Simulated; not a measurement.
# InMo3Au, LDA: a self-consistent calculation at fixed positions

Program: an electronic-structure code (development build), plane waves with its own PAW datasets. The cell is a known structure type with other elements put in, at an estimated volume. It was generated, and needn't be a real material.

## Input

Lengths are in Å, energies in eV and positions fractional. Keys for the starting density, mixing and convergence are left out.

```yaml
crystal:
  lattice:
    - [4.41584287, 0.0, 0.0]
    - [0.0, 4.41584287, 0.0]
    - [0.0, 0.0, 4.41584287]
  atoms:
    - { symbol: In, position: [0.0, 0.0, 0.0] }
    - { symbol: Mo, position: [0.0, 0.5, 0.5] }
    - { symbol: Mo, position: [0.5, 0.0, 0.5] }
    - { symbol: Mo, position: [0.5, 0.5, 0.0] }
    - { symbol: Au, position: [0.5, 0.5, 0.5] }
kpoints:
  mp_grid: { grid: [4, 4, 4], shift: [0.5, 0.5, 0.5] }
magnetization:
  spin_polarized: false
scf:
  occupations: { method: fermi_dirac }
  lower_state_search: "off"
hamiltonian:
  pseudopotentials: { kind: paw }
  xc: lda
basis:
  ecutwfc: 420
```

## Result

- Free energy: -32837.1232 eV per cell, -6567.4246 eV per atom (its zero depends on the PAW datasets)
- Energy extrapolated to zero smearing: -32837.0493 eV per cell
- Valence electrons: 74
- k-points at the start of the run: 4
- Spin: not polarised

Electrons near each atom are the smooth valence density's integral over a sphere (radii in Å: In 1.40, Mo 1.40, Au 1.40). The spheres may overlap, only waves up to 11 Å⁻¹ are summed, and the values aren't ionic charges.

| Atom | Electrons |
|---|---|
| In 1 | 11.53 |
| Mo 2 | 13.26 |
| Mo 3 | 13.26 |
| Mo 4 | 13.26 |
| Au 5 | 20.06 |

Long-wave Fourier components of the smooth valence density, as its integral over the cell times exp(-iG·r), in electrons:

| h k l | d, Å | Re | Im |
|---|---|---|---|
| 0 0 1 | 4.416 | -15.5 | 0.00 |
| 0 1 0 | 4.416 | -15.5 | 0.00 |
| 1 0 0 | 4.416 | -15.5 | 0.00 |
| 0 1 1 | 3.123 | 11.8 | 0.00 |
| 0 1 -1 | 3.123 | 11.8 | 0.00 |
| 1 0 1 | 3.123 | 11.8 | 0.00 |
| 1 0 -1 | 3.123 | 11.8 | 0.00 |
| 1 1 0 | 3.123 | 11.8 | 0.00 |
| 1 -1 0 | 3.123 | 11.8 | 0.00 |
| 1 1 1 | 2.550 | 15.7 | 0.00 |
| 1 1 -1 | 2.550 | 15.7 | 0.00 |
| 1 -1 1 | 2.550 | 15.7 | 0.00 |
| 1 -1 -1 | 2.550 | 15.7 | 0.00 |
| 0 0 2 | 2.208 | 29.1 | 0.00 |

This state isn't known to be the ground state.
